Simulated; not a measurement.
# ErRu, PBE: a self-consistent calculation at fixed positions

Program: an electronic-structure code (development build), plane waves with its own PAW datasets. The cell is a known structure type with other elements put in, at an estimated volume. It was generated, and needn't be a real material.

## Input

Lengths are in Å, energies in eV and positions fractional. Keys for the starting density, mixing and convergence are left out.

```yaml
crystal:
  lattice:
    - [0.0, 2.517763, 2.517763]
    - [2.517763, 0.0, 2.517763]
    - [2.517763, 2.517763, 0.0]
  atoms:
    - { symbol: Er, position: [0.0, 0.0, 0.0] }
    - { symbol: Ru, position: [0.5, 0.5, 0.5] }
kpoints:
  mp_grid: { grid: [6, 6, 6], shift: [0.0, 0.0, 0.0] }
magnetization:
  spin_polarized: false
scf:
  occupations: { method: fermi_dirac, width: 0.0108 }
  lower_state_search: "off"
hamiltonian:
  pseudopotentials: { kind: paw }
  xc: pbe
basis:
  ecutwfc: 420
```

## Result

- Free energy: -17962.6286 eV per cell, -8981.3143 eV per atom (its zero depends on the PAW datasets)
- Energy extrapolated to zero smearing: -17962.6246 eV per cell
- Valence electrons: 38
- k-points at the start of the run: 16
- Spin: not polarised

Electrons near each atom are the smooth valence density's integral over a sphere (radii in Å: Er 1.40, Ru 1.40). The spheres may overlap, only waves up to 11 Å⁻¹ are summed, and the values aren't ionic charges.

| Atom | Electrons |
|---|---|
| Er 1 | 20.89 |
| Ru 2 | 15.66 |

Long-wave Fourier components of the smooth valence density, as its integral over the cell times exp(-iG·r), in electrons:

| h k l | d, Å | Re | Im |
|---|---|---|---|
| 0 0 1 | 2.907 | 4.81 | 0.00 |
| 0 1 0 | 2.907 | 4.81 | 0.00 |
| 1 0 0 | 2.907 | 4.81 | 0.00 |
| 1 1 1 | 2.907 | 4.81 | 0.00 |
| 0 1 1 | 2.518 | 20.8 | 0.00 |
| 1 0 1 | 2.518 | 20.8 | 0.00 |
| 1 1 0 | 2.518 | 20.8 | 0.00 |
| 0 1 -1 | 1.780 | 13.4 | 0.00 |
| 1 0 -1 | 1.780 | 13.4 | 0.00 |
| 1 1 2 | 1.780 | 13.4 | 0.00 |
| 1 2 1 | 1.780 | 13.4 | 0.00 |
| 1 -1 0 | 1.780 | 13.4 | 0.00 |
| 2 1 1 | 1.780 | 13.4 | 0.00 |
| 0 1 2 | 1.518 | 3.54 | 0.00 |

This state isn't known to be the ground state.
